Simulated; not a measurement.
# La2In2Se4O2, a composed functional: a self-consistent calculation at fixed positions

Program: an electronic-structure code (development build), plane waves with its own PAW datasets. The cell is a known structure type with other elements put in, at an estimated volume, with no exact symmetry. It was generated, and needn't be a real material.

## Input

Lengths are in Å, energies in eV and positions fractional. Keys for the starting density, mixing and convergence are left out.

```yaml
crystal:
  lattice:
    - [4.07831397, -0.08266965, 0.00319061]
    - [-0.08231794, 4.04899886, -0.04282129]
    - [0.00991447, -0.1336277, 12.91453579]
  atoms:
    - { symbol: La, position: [0.268945, 0.222412, 0.091399] }
    - { symbol: La, position: [0.773215, 0.819907, 0.898548] }
    - { symbol: In, position: [0.230904, 0.272346, 0.611339] }
    - { symbol: In, position: [0.788672, 0.772836, 0.409491] }
    - { symbol: Se, position: [0.236543, 0.290654, 0.419221] }
    - { symbol: Se, position: [0.726755, 0.741217, 0.564917] }
    - { symbol: Se, position: [0.232829, 0.266184, 0.798973] }
    - { symbol: Se, position: [0.734012, 0.742688, 0.203913] }
    - { symbol: O, position: [0.774653, 0.24915, 0.000819] }
    - { symbol: O, position: [0.235122, 0.711497, 0.988222] }
kpoints:
  mp_grid: { grid: [5, 5, 2], shift: [0.5, 0.0, 0.5] }
magnetization:
  spin_polarized: false
scf:
  occupations: { method: fermi_dirac }
  lower_state_search: "off"
hamiltonian:
  pseudopotentials: { kind: paw }
  xc: { exchange: { pbe: 0.88, rpw86: 0.12 }, correlation: pbe }
basis:
  ecutwfc: 420
```

## Result

- Free energy: -46758.3809 eV per cell, -4675.8381 eV per atom (its zero depends on the PAW datasets)
- Energy extrapolated to zero smearing: -46758.3807 eV per cell
- Valence electrons: 124
- k-points at the start of the run: 25
- Spin: not polarised

Electrons near each atom are the smooth valence density's integral over a sphere (radii in Å: La 1.40, In 1.40, Se 1.40, O 0.95). The spheres may overlap, only waves up to 11 Å⁻¹ are summed, and the values aren't ionic charges.

| Atom | Electrons |
|---|---|
| La 1 | 8.29 |
| La 2 | 8.41 |
| In 3 | 11.54 |
| In 4 | 11.97 |
| Se 5 | 15.17 |
| Se 6 | 15.63 |
| Se 7 | 15.18 |
| Se 8 | 15.05 |
| O 9 | 5.74 |
| O 10 | 5.69 |

Long-wave Fourier components of the smooth valence density, as its integral over the cell times exp(-iG·r), in electrons:

| h k l | d, Å | Re | Im |
|---|---|---|---|
| 0 0 1 | 12.912 | -10.1 | 0.74 |
| 0 0 2 | 6.456 | 17.5 | 2.50 |
| 0 0 3 | 4.304 | -12.1 | -0.56 |
| 1 0 0 | 4.076 | 4.15 | -0.30 |
| 0 1 0 | 4.046 | -3.37 | -0.13 |
| 1 0 1 | 3.888 | 16.9 | 0.26 |
| 1 0 -1 | 3.886 | -17.9 | -3.16 |
| 0 1 -1 | 3.884 | -12.8 | -2.41 |
| 0 1 1 | 3.838 | 21.4 | -2.54 |
| 0 1 -2 | 3.461 | -6.79 | 2.11 |
| 1 0 2 | 3.448 | 9.28 | 8.62 |
| 1 0 -2 | 3.445 | -6.24 | -2.66 |
| 0 1 2 | 3.397 | 5.99 | 3.77 |
| 0 0 4 | 3.228 | -7.32 | 2.33 |

This state isn't known to be the ground state.
